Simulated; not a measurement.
# ScZr7O16, PBE: a self-consistent calculation at fixed positions

Program: an electronic-structure code (development build), plane waves with its own PAW datasets. The cell is a crystal's, with a point defect. It was generated, and needn't be a real material.

## Input

Lengths are in Å, energies in eV and positions fractional. Keys for the starting density, mixing and convergence are left out.

```yaml
crystal:
  lattice:
    - [0.0, 5.08029616, 5.08029616]
    - [5.08029616, 0.0, 5.08029616]
    - [5.08029616, 5.08029616, 0.0]
  atoms:
    - { symbol: Sc, position: [0.0, 0.0, 0.0] }
    - { symbol: Zr, position: [0.0, 0.0, 0.5] }
    - { symbol: Zr, position: [0.0, 0.5, 0.0] }
    - { symbol: Zr, position: [0.0, 0.5, 0.5] }
    - { symbol: Zr, position: [0.5, 0.0, 0.0] }
    - { symbol: Zr, position: [0.5, 0.0, 0.5] }
    - { symbol: Zr, position: [0.5, 0.5, 0.0] }
    - { symbol: Zr, position: [0.5, 0.5, 0.5] }
    - { symbol: O, position: [0.126731586, 0.126731586, 0.126731586], spin: 0.125 }
    - { symbol: O, position: [0.126731586, 0.126731586, 0.619805242], spin: 0.125 }
    - { symbol: O, position: [0.126731586, 0.619805242, 0.126731586], spin: 0.125 }
    - { symbol: O, position: [0.125, 0.625, 0.625] }
    - { symbol: O, position: [0.619805242, 0.126731586, 0.126731586], spin: 0.125 }
    - { symbol: O, position: [0.625, 0.125, 0.625] }
    - { symbol: O, position: [0.625, 0.625, 0.125] }
    - { symbol: O, position: [0.625, 0.625, 0.625] }
    - { symbol: O, position: [0.375, 0.375, 0.375] }
    - { symbol: O, position: [0.375, 0.375, 0.875] }
    - { symbol: O, position: [0.375, 0.875, 0.375] }
    - { symbol: O, position: [0.380194758, 0.873268414, 0.873268414], spin: 0.125 }
    - { symbol: O, position: [0.875, 0.375, 0.375] }
    - { symbol: O, position: [0.873268414, 0.380194758, 0.873268414], spin: 0.125 }
    - { symbol: O, position: [0.873268414, 0.873268414, 0.380194758], spin: 0.125 }
    - { symbol: O, position: [0.873268414, 0.873268414, 0.873268414], spin: 0.125 }
kpoints:
  mp_grid: { grid: [3, 3, 3], shift: [0.0, 0.0, 0.0] }
magnetization:
  spin_polarized: true
scf:
  occupations: { method: fermi_dirac }
hamiltonian:
  pseudopotentials: { kind: paw }
  xc: pbe
basis:
  ecutwfc: 420
```

## Result

- Free energy: -40540.2987 eV per cell, -1689.1791 eV per atom (its zero depends on the PAW datasets)
- Energy extrapolated to zero smearing: -40540.2182 eV per cell
- Valence electrons: 191
- k-points at the start of the run: 4
- Spin: collinear, with every site's spin moment under 0.01 μB

Electrons near each atom are the smooth valence density's integral over a sphere (radii in Å: Sc 1.40, Zr 1.40, O 0.95). The spheres may overlap, only waves up to 11 Å⁻¹ are summed, and the values aren't ionic charges.

| Atom | Electrons |
|---|---|
| Sc 1 | 9.75 |
| Zr 2 | 10.21 |
| Zr 3 | 10.21 |
| Zr 4 | 10.21 |
| Zr 5 | 10.21 |
| Zr 6 | 10.21 |
| Zr 7 | 10.21 |
| Zr 8 | 10.20 |
| O 9 | 5.77 |
| O 10 | 5.77 |
| O 11 | 5.77 |
| O 12 | 5.79 |
| O 13 | 5.77 |
| O 14 | 5.79 |
| O 15 | 5.79 |
| O 16 | 5.79 |
| O 17 | 5.79 |
| O 18 | 5.79 |
| O 19 | 5.79 |
| O 20 | 5.77 |
| O 21 | 5.79 |
| O 22 | 5.77 |
| O 23 | 5.77 |
| O 24 | 5.77 |

Long-wave Fourier components of the smooth valence density, as its integral over the cell times exp(-iG·r), in electrons:

| h k l | d, Å | Re | Im |
|---|---|---|---|
| 0 0 1 | 5.866 | -0.87 | 0.00 |
| 0 1 0 | 5.866 | -0.87 | 0.00 |
| 1 0 0 | 5.866 | -0.87 | 0.00 |
| 1 1 1 | 5.866 | -0.87 | 0.00 |
| 0 1 1 | 5.080 | -1.21 | 0.00 |
| 1 0 1 | 5.080 | -1.21 | 0.00 |
| 1 1 0 | 5.080 | -1.21 | 0.00 |
| 0 1 -1 | 3.592 | 0.22 | 0.00 |
| 1 0 -1 | 3.592 | 0.22 | 0.00 |
| 1 1 2 | 3.592 | 0.22 | 0.00 |
| 1 2 1 | 3.592 | 0.22 | 0.00 |
| 1 -1 0 | 3.592 | 0.22 | 0.00 |
| 2 1 1 | 3.592 | 0.22 | 0.00 |
| 0 1 2 | 3.063 | 0.27 | 0.00 |

This state isn't known to be the ground state.
